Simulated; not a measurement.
# Hg4Ag2Nd2, r2SCAN: a self-consistent calculation at fixed positions

Program: an electronic-structure code (development build), plane waves with its own PAW datasets. The cell is a known structure type with other elements put in, then strained and with its atoms displaced. It was generated, and needn't be a real material.

## Input

Lengths are in Å, energies in eV and positions fractional. Keys for the starting density, mixing and convergence are left out.

```yaml
crystal:
  lattice:
    - [4.126482, -0.000703, -0.00048]
    - [-0.000709, 4.164363, -0.00029]
    - [-0.001258, -0.000751, 10.797308]
  atoms:
    - { symbol: Hg, position: [0.265258, 0.260284, 0.16484] }
    - { symbol: Hg, position: [0.706572, 0.747544, 0.81858] }
    - { symbol: Ag, position: [0.323067, 0.753241, 0.012227] }
    - { symbol: Ag, position: [0.754271, 0.240376, 0.00785] }
    - { symbol: Nd, position: [0.19538, 0.203712, 0.741452] }
    - { symbol: Nd, position: [0.757853, 0.755838, 0.278867] }
    - { symbol: Hg, position: [0.184436, 0.748361, 0.521471] }
    - { symbol: Hg, position: [0.742796, 0.192876, 0.503071] }
kpoints:
  mp_grid: { grid: [4, 4, 2], shift: [0.0, 0.5, 0.5] }
magnetization:
  spin_polarized: false
scf:
  occupations: { method: fermi_dirac }
  lower_state_search: standard
hamiltonian:
  pseudopotentials: { kind: paw }
  xc: r2scan
basis:
  ecutwfc: 500
```

## Result

- Free energy: -85204.8073 eV per cell, -10650.6009 eV per atom (its zero depends on the PAW datasets)
- Energy extrapolated to zero smearing: -85204.4282 eV per cell
- Valence electrons: 146
- k-points at the start of the run: 16
- Spin: not polarised

Electrons near each atom are the smooth valence density's integral over a sphere (radii in Å: Hg 1.40, Ag 1.40, Nd 1.40). The spheres may overlap, only waves up to 11 Å⁻¹ are summed, and the values aren't ionic charges.

| Atom | Electrons |
|---|---|
| Hg 1 | 18.87 |
| Hg 2 | 18.82 |
| Ag 3 | 18.26 |
| Ag 4 | 18.21 |
| Nd 5 | 11.57 |
| Nd 6 | 11.51 |
| Hg 7 | 18.75 |
| Hg 8 | 18.75 |

Long-wave Fourier components of the smooth valence density, as its integral over the cell times exp(-iG·r), in electrons:

| h k l | d, Å | Re | Im |
|---|---|---|---|
| 0 0 1 | 10.797 | 13.2 | 1.77 |
| 0 0 2 | 5.399 | 26.5 | -8.78 |
| 0 1 0 | 4.164 | 8.20 | 1.41 |
| 1 0 0 | 4.127 | -3.00 | 2.84 |
| 0 1 -1 | 3.886 | 6.59 | -6.04 |
| 0 1 1 | 3.885 | -15.9 | -0.47 |
| 1 0 -1 | 3.855 | -5.70 | -3.76 |
| 1 0 1 | 3.854 | -22.2 | -1.16 |
| 0 0 3 | 3.599 | -22.1 | -4.38 |
| 0 1 -2 | 3.298 | 25.3 | -2.09 |
| 0 1 2 | 3.297 | -17.5 | -1.63 |
| 1 0 -2 | 3.279 | 27.3 | 3.31 |
| 1 0 2 | 3.278 | -28.8 | -1.23 |
| 1 -1 0 | 2.932 | -9.84 | 8.35 |

This state isn't known to be the ground state.
